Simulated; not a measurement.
# Cs4In2Ag2Cl12, r2SCAN: a self-consistent calculation at fixed positions

Program: an electronic-structure code (development build), plane waves with its own PAW datasets. The cell is disordered. It was generated, and needn't be a real material.

## Input

Lengths are in Å, energies in eV and positions fractional. Keys for the starting density, mixing and convergence are left out.

```yaml
crystal:
  lattice:
    - [8.348109, 0.340296, -0.074016]
    - [1.733307, 9.176232, 1.004551]
    - [1.917525, -0.054432, 8.647071]
  atoms:
    - { symbol: Cs, position: [0.99857, 0.805621, 0.604809] }
    - { symbol: Cs, position: [0.219215, 0.171839, 0.69271] }
    - { symbol: Cs, position: [0.804455, 0.0698, 0.063672] }
    - { symbol: Cs, position: [0.289147, 0.021649, 0.202227] }
    - { symbol: In, position: [0.596938, 0.943786, 0.467213] }
    - { symbol: In, position: [0.372619, 0.519413, 0.691709] }
    - { symbol: Ag, position: [0.734095, 0.373094, 0.741905] }
    - { symbol: Ag, position: [0.387458, 0.611507, 0.335722] }
    - { symbol: Cl, position: [0.306565, 0.777953, 0.845875] }
    - { symbol: Cl, position: [0.959353, 0.475444, 0.480834] }
    - { symbol: Cl, position: [0.156056, 0.715445, 0.129477] }
    - { symbol: Cl, position: [0.047661, 0.331776, 0.045209] }
    - { symbol: Cl, position: [0.565641, 0.869234, 0.879473] }
    - { symbol: Cl, position: [0.657803, 0.638027, 0.547933] }
    - { symbol: Cl, position: [0.731011, 0.470722, 0.325462] }
    - { symbol: Cl, position: [0.747881, 0.472043, 0.030756] }
    - { symbol: Cl, position: [0.046483, 0.593284, 0.946336] }
    - { symbol: Cl, position: [0.617549, 0.242735, 0.451903] }
    - { symbol: Cl, position: [0.659282, 0.09485, 0.713068] }
    - { symbol: Cl, position: [0.843364, 0.694942, 0.18506] }
kpoints:
  mp_grid: { grid: [3, 2, 2], shift: [0.0, 0.0, 0.5] }
magnetization:
  spin_polarized: false
scf:
  occupations: { method: fermi_dirac, width: 0.1033 }
  lower_state_search: "off"
hamiltonian:
  pseudopotentials: { kind: paw }
  xc: r2scan
basis:
  ecutwfc: 500
```

## Result

- Free energy: -62185.6214 eV per cell, -3109.2811 eV per atom (its zero depends on the PAW datasets)
- Energy extrapolated to zero smearing: -62185.4214 eV per cell
- Valence electrons: 184
- k-points at the start of the run: 6
- Spin: not polarised

Electrons near each atom are the smooth valence density's integral over a sphere (radii in Å: Cs 1.40, In 1.40, Ag 1.40, Cl 1.28). The spheres may overlap, only waves up to 11 Å⁻¹ are summed, and the values aren't ionic charges.

| Atom | Electrons |
|---|---|
| Cs 1 | 6.67 |
| Cs 2 | 6.67 |
| Cs 3 | 6.68 |
| Cs 4 | 6.67 |
| In 5 | 11.26 |
| In 6 | 11.23 |
| Ag 7 | 17.78 |
| Ag 8 | 17.76 |
| Cl 9 | 6.16 |
| Cl 10 | 6.19 |
| Cl 11 | 6.15 |
| Cl 12 | 6.18 |
| Cl 13 | 6.15 |
| Cl 14 | 6.23 |
| Cl 15 | 6.09 |
| Cl 16 | 6.13 |
| Cl 17 | 6.15 |
| Cl 18 | 6.18 |
| Cl 19 | 6.20 |
| Cl 20 | 6.11 |

Long-wave Fourier components of the smooth valence density, as its integral over the cell times exp(-iG·r), in electrons:

| h k l | d, Å | Re | Im |
|---|---|---|---|
| 0 1 0 | 9.113 | -31.0 | 13.7 |
| 0 0 1 | 8.624 | -14.3 | 10.8 |
| 1 0 0 | 8.007 | -18.6 | 19.4 |
| 1 1 0 | 6.721 | 16.9 | -8.61 |
| 0 1 1 | 6.589 | 24.0 | -2.51 |
| 1 0 1 | 6.489 | 16.5 | -10.6 |
| 1 1 1 | 5.995 | -5.31 | -0.45 |
| 0 1 -1 | 5.982 | -13.3 | -0.44 |
| 1 -1 0 | 5.493 | -28.0 | 2.91 |
| 1 0 -1 | 5.397 | 35.2 | -2.97 |
| 1 1 -1 | 4.804 | -1.52 | -11.6 |
| 1 -1 1 | 4.781 | -4.14 | -9.88 |
| 0 2 0 | 4.556 | 16.2 | -6.00 |
| 1 -1 -1 | 4.498 | -14.0 | 1.87 |

This state isn't known to be the ground state.
